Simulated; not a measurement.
# As4BrO6K, r2SCAN with spin-orbit coupling: a self-consistent calculation at fixed positions

Program: an electronic-structure code (development build), plane waves with its own PAW datasets. The cell is strained, with displaced atoms. It was generated, and needn't be a real material.

## Input

Lengths are in Å, energies in eV and positions fractional. Keys for the starting density, mixing and convergence are left out.

```yaml
crystal:
  lattice:
    - [2.607105, 4.517271, 0.029257]
    - [-2.567026, 4.494132, 0.003625]
    - [0.043709, 0.032375, 8.92686]
  atoms:
    - { symbol: As, position: [0.302176, 0.312341, 0.198551] }
    - { symbol: As, position: [0.679739, 0.668314, 0.220663] }
    - { symbol: As, position: [0.348877, 0.328001, 0.79273] }
    - { symbol: As, position: [0.654389, 0.66762, 0.760703] }
    - { symbol: Br, position: [0.004912, 0.036454, 0.015196] }
    - { symbol: O, position: [0.505824, 0.490784, 0.327381] }
    - { symbol: O, position: [0.467725, 0.015748, 0.340711] }
    - { symbol: O, position: [0.994168, 0.508409, 0.319033] }
    - { symbol: O, position: [0.973221, 0.478383, 0.673202] }
    - { symbol: O, position: [0.52056, 0.961038, 0.66828] }
    - { symbol: O, position: [0.498711, 0.515835, 0.679318] }
    - { symbol: K, position: [0.975824, 0.022544, 0.495679] }
kpoints:
  mp_grid: { grid: [4, 4, 2], shift: [0.0, 0.0, 0.5] }
magnetization:
  noncollinear: true
  spin_orbit: true
scf:
  occupations: { method: gaussian, width: 0.1248 }
hamiltonian:
  pseudopotentials: { kind: paw_fr }
  xc: r2scan
basis:
  ecutwfc: 500
```

## Result

- Free energy: -27186.1088 eV per cell, -2265.5091 eV per atom (its zero depends on the PAW datasets)
- Energy extrapolated to zero smearing: -27186.1088 eV per cell
- Valence electrons: 112
- k-points at the start of the run: 16
- Spin: spinor wavefunctions, with every site's spin moment under 0.01 μB

Electrons near each atom are the smooth valence density's integral over a sphere (radii in Å: As 1.40, Br 1.40, O 0.95, K 1.40). The spheres may overlap, only waves up to 11 Å⁻¹ are summed, and the values aren't ionic charges.

| Atom | Electrons |
|---|---|
| As 1 | 14.68 |
| As 2 | 15.25 |
| As 3 | 14.21 |
| As 4 | 17.54 |
| Br 5 | 6.06 |
| O 6 | 5.67 |
| O 7 | 5.73 |
| O 8 | 5.94 |
| O 9 | 5.87 |
| O 10 | 5.99 |
| O 11 | 6.03 |
| K 12 | 7.81 |

Long-wave Fourier components of the smooth valence density, as its integral over the cell times exp(-iG·r), in electrons:

| h k l | d, Å | Re | Im |
|---|---|---|---|
| 0 0 1 | 8.926 | -6.51 | -0.32 |
| 1 1 0 | 4.505 | -25.7 | -6.35 |
| 1 0 0 | 4.504 | -22.2 | 1.50 |
| 0 1 0 | 4.470 | -21.6 | -2.10 |
| 0 0 2 | 4.463 | -48.9 | -4.00 |
| 1 0 1 | 4.041 | -3.43 | -10.2 |
| 1 1 1 | 4.034 | -2.39 | 7.14 |
| 1 1 -1 | 4.011 | -3.22 | -1.53 |
| 0 1 -1 | 4.005 | -0.45 | -2.04 |
| 1 0 -1 | 4.002 | 1.49 | 0.91 |
| 0 1 1 | 3.989 | -4.42 | -5.33 |
| 1 0 2 | 3.190 | 32.3 | -3.40 |
| 1 1 2 | 3.182 | 28.4 | 8.17 |
| 0 1 -2 | 3.166 | 29.9 | -4.72 |

This state isn't known to be the ground state.
